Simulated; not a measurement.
# Ag2Pb2Ba2, PBE: a self-consistent calculation at fixed positions

Program: an electronic-structure code (development build), plane waves with its own PAW datasets. The cell is a known structure type with other elements put in, then strained and with its atoms displaced. It was generated, and needn't be a real material.

## Input

Lengths are in Å, energies in eV and positions fractional. Keys for the starting density, mixing and convergence are left out.

```yaml
crystal:
  lattice:
    - [4.921401, -0.008246, -0.002808]
    - [-2.467842, 4.165562, -0.054219]
    - [-0.005685, -0.130062, 9.706165]
  atoms:
    - { symbol: Ag, position: [0.35725, 0.670171, 0.754962] }
    - { symbol: Ag, position: [0.716964, 0.333055, 0.248488] }
    - { symbol: Pb, position: [0.335259, 0.722163, 0.270036] }
    - { symbol: Pb, position: [0.680073, 0.377892, 0.75884] }
    - { symbol: Ba, position: [0.002797, 0.007143, 0.019913] }
    - { symbol: Ba, position: [0.998249, 0.035329, 0.496296] }
kpoints:
  mp_grid: { grid: [4, 4, 2], shift: [0.0, 0.0, 0.5] }
magnetization:
  spin_polarized: false
scf:
  occupations: { method: fermi_dirac }
  lower_state_search: "off"
hamiltonian:
  pseudopotentials: { kind: paw }
  xc: pbe
basis:
  ecutwfc: 420
```

## Result

- Free energy: -50894.6682 eV per cell, -8482.4447 eV per atom (its zero depends on the PAW datasets)
- Energy extrapolated to zero smearing: -50894.5772 eV per cell
- Valence electrons: 86
- k-points at the start of the run: 16
- Spin: not polarised

Electrons near each atom are the smooth valence density's integral over a sphere (radii in Å: Ag 1.40, Pb 1.40, Ba 1.40). The spheres may overlap, only waves up to 11 Å⁻¹ are summed, and the values aren't ionic charges.

| Atom | Electrons |
|---|---|
| Ag 1 | 18.08 |
| Ag 2 | 18.16 |
| Pb 3 | 12.22 |
| Pb 4 | 12.13 |
| Ba 5 | 7.35 |
| Ba 6 | 7.36 |

Long-wave Fourier components of the smooth valence density, as its integral over the cell times exp(-iG·r), in electrons:

| h k l | d, Å | Re | Im |
|---|---|---|---|
| 0 0 1 | 9.704 | -0.25 | -1.24 |
| 0 0 2 | 4.852 | -40.9 | 3.32 |
| 1 -1 0 | 4.242 | -17.3 | 2.44 |
| 1 0 0 | 4.230 | -11.1 | 3.43 |
| 0 1 0 | 4.160 | -13.1 | 1.61 |
| 1 -1 1 | 3.905 | -7.77 | 6.68 |
| 1 0 -1 | 3.898 | -9.28 | 7.27 |
| 1 -1 -1 | 3.869 | 8.85 | -10.6 |
| 0 1 -1 | 3.861 | 9.56 | 5.21 |
| 1 0 1 | 3.857 | 9.36 | -4.95 |
| 0 1 1 | 3.787 | -10.3 | -5.90 |
| 0 0 3 | 3.235 | -0.27 | -2.06 |
| 1 -1 2 | 3.214 | 29.4 | -2.65 |
| 1 0 -2 | 3.212 | 24.0 | -0.54 |

This state isn't known to be the ground state.
